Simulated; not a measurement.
# Sb3Nd2Pd, a composed functional +U: a self-consistent calculation at fixed positions

Program: an electronic-structure code (development build), plane waves with its own PAW datasets. The cell is a known structure type with other elements put in, at an estimated volume. It was generated, and needn't be a real material.

## Input

Lengths are in Å, energies in eV and positions fractional. Keys for the starting density, mixing and convergence are left out.

```yaml
crystal:
  lattice:
    - [4.23531, 0.0, 0.0]
    - [0.0, 4.23531, 0.0]
    - [0.0, 0.0, 9.330787]
  atoms:
    - { symbol: Sb, position: [0.0, 0.5, 0.3835] }
    - { symbol: Sb, position: [0.5, 0.0, 0.6165] }
    - { symbol: Nd, position: [0.0, 0.5, 0.7315] }
    - { symbol: Nd, position: [0.5, 0.0, 0.2685] }
    - { symbol: Sb, position: [0.5, 0.5, 0.0] }
    - { symbol: Pd, position: [0.0, 0.0, 0.0] }
kpoints:
  mp_grid: { grid: [4, 4, 2], shift: [0.5, 0.5, 0.5] }
magnetization:
  spin_polarized: false
scf:
  occupations: { method: gaussian, width: 0.081 }
hamiltonian:
  pseudopotentials: { kind: paw }
  xc: { exchange: pbe, correlation: none }
  hubbard:
    projectors: all-electron-ortho-atomic
    sites: [{ species: Nd, l: f, u_eff: 6.18 }]
basis:
  ecutwfc: 420
```

## Result

- Free energy: -40608.5675 eV per cell, -6768.0946 eV per atom (its zero depends on the PAW datasets)
- Energy extrapolated to zero smearing: -40608.5514 eV per cell
- Valence electrons: 91
- k-points at the start of the run: 16 (the crystal's symmetry wasn't imposed)
- Spin: not polarised

Electrons near each atom are the smooth valence density's integral over a sphere (radii in Å: Sb 1.40, Nd 1.40, Pd 1.40). The spheres may overlap, only waves up to 11 Å⁻¹ are summed, and the values aren't ionic charges.

| Atom | Electrons |
|---|---|
| Sb 1 | 13.19 |
| Sb 2 | 13.19 |
| Nd 3 | 11.56 |
| Nd 4 | 11.56 |
| Sb 5 | 13.13 |
| Pd 6 | 17.14 |

Eigenvalues of the Hubbard occupation matrices (for one spin):

- Nd 3 4f: 0.00 0.00 0.00 0.00 0.01 0.67 0.99
- Nd 4 4f: 0.00 0.00 0.00 0.00 0.01 0.67 0.99

Long-wave Fourier components of the smooth valence density, as its integral over the cell times exp(-iG·r), in electrons:

| h k l | d, Å | Re | Im |
|---|---|---|---|
| 0 0 1 | 9.331 | 7.29 | 0.00 |
| 0 0 2 | 4.665 | 10.0 | 0.00 |
| 0 1 0 | 4.235 | 3.10 | 0.00 |
| 1 0 0 | 4.235 | 3.10 | 0.00 |
| 0 1 1 | 3.857 | 3.04 | -2.59 |
| 0 1 -1 | 3.857 | 3.06 | 2.59 |
| 1 0 1 | 3.857 | 3.04 | 2.59 |
| 1 0 -1 | 3.857 | 3.06 | -2.59 |
| 0 1 2 | 3.136 | 2.92 | -15.1 |
| 0 1 -2 | 3.136 | 2.89 | 15.1 |
| 1 0 2 | 3.136 | 2.92 | 15.1 |
| 1 0 -2 | 3.136 | 2.89 | -15.1 |
| 0 0 3 | 3.110 | 36.5 | 0.00 |
| 1 1 0 | 2.995 | -10.3 | 0.00 |

This state isn't known to be the ground state.
